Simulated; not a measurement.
# ZrB12, r2SCAN: a self-consistent calculation at fixed positions

Program: an electronic-structure code (development build), plane waves with its own PAW datasets. The cell is strained, with displaced atoms. It was generated, and needn't be a real material.

## Input

Lengths are in Å, energies in eV and positions fractional. Keys for the starting density, mixing and convergence are left out.

```yaml
crystal:
  lattice:
    - [-0.005969, 3.693066, 3.683348]
    - [3.686825, 0.00076, 3.676618]
    - [3.698382, 3.697892, -0.010796]
  atoms:
    - { symbol: Zr, position: [0.014259, 0.01308, 0.00072] }
    - { symbol: B, position: [0.834385, 0.510351, 0.515163] }
    - { symbol: B, position: [0.837561, 0.510668, 0.168337] }
    - { symbol: B, position: [0.498838, 0.852136, 0.135339] }
    - { symbol: B, position: [0.52206, 0.826466, 0.493467] }
    - { symbol: B, position: [0.123119, 0.513159, 0.513922] }
    - { symbol: B, position: [0.471515, 0.152946, 0.537941] }
    - { symbol: B, position: [0.449053, 0.193309, 0.834178] }
    - { symbol: B, position: [0.144982, 0.479796, 0.859295] }
    - { symbol: B, position: [0.185513, 0.817253, 0.48185] }
    - { symbol: B, position: [0.474183, 0.501849, 0.849129] }
    - { symbol: B, position: [0.512378, 0.499731, 0.148913] }
    - { symbol: B, position: [0.83299, 0.154877, 0.489688] }
kpoints:
  mp_grid: { grid: [4, 4, 4], shift: [0.5, 0.5, 0.0] }
magnetization:
  spin_polarized: false
scf:
  occupations: { method: fermi_dirac }
  lower_state_search: "off"
hamiltonian:
  pseudopotentials: { kind: paw }
  xc: r2scan
basis:
  ecutwfc: 500
```

## Result

- Free energy: -6074.2907 eV per cell, -467.2531 eV per atom (its zero depends on the PAW datasets)
- Energy extrapolated to zero smearing: -6074.2595 eV per cell
- Valence electrons: 48
- k-points at the start of the run: 32
- Spin: not polarised

Electrons near each atom are the smooth valence density's integral over a sphere (radii in Å: Zr 1.40, B 1.15). The spheres may overlap, only waves up to 11 Å⁻¹ are summed, and the values aren't ionic charges.

| Atom | Electrons |
|---|---|
| Zr 1 | 10.04 |
| B 2 | 3.71 |
| B 3 | 3.58 |
| B 4 | 3.50 |
| B 5 | 3.52 |
| B 6 | 3.66 |
| B 7 | 3.57 |
| B 8 | 3.91 |
| B 9 | 3.79 |
| B 10 | 3.46 |
| B 11 | 3.54 |
| B 12 | 3.34 |
| B 13 | 3.23 |

Long-wave Fourier components of the smooth valence density, as its integral over the cell times exp(-iG·r), in electrons:

| h k l | d, Å | Re | Im |
|---|---|---|---|
| 0 0 1 | 4.274 | 2.98 | 0.45 |
| 1 0 0 | 4.266 | 2.62 | -1.36 |
| 1 1 1 | 4.257 | 2.46 | -2.45 |
| 0 1 0 | 4.256 | 1.84 | -0.47 |
| 0 1 1 | 3.696 | 7.32 | -1.60 |
| 1 0 1 | 3.695 | 7.05 | -1.81 |
| 1 1 0 | 3.685 | 4.99 | -1.60 |
| 1 0 -1 | 2.616 | 0.75 | -0.58 |
| 1 1 2 | 2.615 | 1.36 | -0.38 |
| 1 -1 0 | 2.611 | 1.79 | -0.39 |
| 0 1 -1 | 2.611 | 0.88 | -0.57 |
| 2 1 1 | 2.608 | 1.50 | -0.90 |
| 1 2 1 | 2.603 | 1.19 | -1.38 |
| 0 1 2 | 2.232 | 5.52 | 0.21 |

This state isn't known to be the ground state.
